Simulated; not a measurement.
# Na5SeCoO2, PBE: a self-consistent calculation at fixed positions

Program: an electronic-structure code (development build), plane waves with its own PAW datasets. The cell is a known structure type with other elements put in, at an estimated volume. It was generated, and needn't be a real material.

## Input

Lengths are in Å, energies in eV and positions fractional. Keys for the starting density, mixing and convergence are left out.

```yaml
crystal:
  lattice:
    - [4.625431, 0.0, 0.0]
    - [0.0, 4.625431, 0.0]
    - [0.0, 0.0, 8.104086]
  atoms:
    - { symbol: Na, position: [0.0, 0.0, 0.5] }
    - { symbol: Se, position: [0.5, 0.5, 0.5] }
    - { symbol: Na, position: [0.0, 0.5, 0.2558] }
    - { symbol: Na, position: [0.5, 0.0, 0.2558] }
    - { symbol: Na, position: [0.0, 0.5, 0.7442] }
    - { symbol: Na, position: [0.5, 0.0, 0.7442] }
    - { symbol: Co, position: [0.0, 0.0, 0.0] }
    - { symbol: O, position: [0.0, 0.0, 0.2187] }
    - { symbol: O, position: [0.0, 0.0, 0.7813] }
kpoints:
  mp_grid: { grid: [4, 4, 3], shift: [0.0, 0.0, 0.0] }
magnetization:
  spin_polarized: false
scf:
  occupations: { method: fermi_dirac }
  lower_state_search: "off"
hamiltonian:
  pseudopotentials: { kind: paw }
  xc: pbe
basis:
  ecutwfc: 420
```

## Result

- Free energy: -19166.1963 eV per cell, -2129.5774 eV per atom (its zero depends on the PAW datasets)
- Energy extrapolated to zero smearing: -19166.0361 eV per cell
- Valence electrons: 90
- k-points at the start of the run: 12
- Spin: not polarised

Electrons near each atom are the smooth valence density's integral over a sphere (radii in Å: Na 1.40, Se 1.40, Co 1.39, O 0.95). The spheres may overlap, only waves up to 11 Å⁻¹ are summed, and the values aren't ionic charges.

| Atom | Electrons |
|---|---|
| Na 1 | 8.38 |
| Se 2 | 15.04 |
| Na 3 | 8.36 |
| Na 4 | 8.36 |
| Na 5 | 8.36 |
| Na 6 | 8.36 |
| Co 7 | 17.29 |
| O 8 | 5.66 |
| O 9 | 5.66 |

Long-wave Fourier components of the smooth valence density, as its integral over the cell times exp(-iG·r), in electrons:

| h k l | d, Å | Re | Im |
|---|---|---|---|
| 0 0 1 | 8.104 | -6.35 | 0.00 |
| 0 1 0 | 4.625 | 19.8 | 0.00 |
| 1 0 0 | 4.625 | 19.8 | 0.00 |
| 0 0 2 | 4.052 | -4.61 | 0.00 |
| 0 1 1 | 4.017 | 21.7 | 0.00 |
| 0 1 -1 | 4.017 | 21.7 | 0.00 |
| 1 0 1 | 4.017 | 21.7 | 0.00 |
| 1 0 -1 | 4.017 | 21.7 | 0.00 |
| 1 1 0 | 3.271 | 13.5 | 0.00 |
| 1 -1 0 | 3.271 | 13.5 | 0.00 |
| 0 1 2 | 3.048 | -0.23 | 0.00 |
| 0 1 -2 | 3.048 | -0.23 | 0.00 |
| 1 0 2 | 3.048 | -0.23 | 0.00 |
| 1 0 -2 | 3.048 | -0.23 | 0.00 |

This state isn't known to be the ground state.
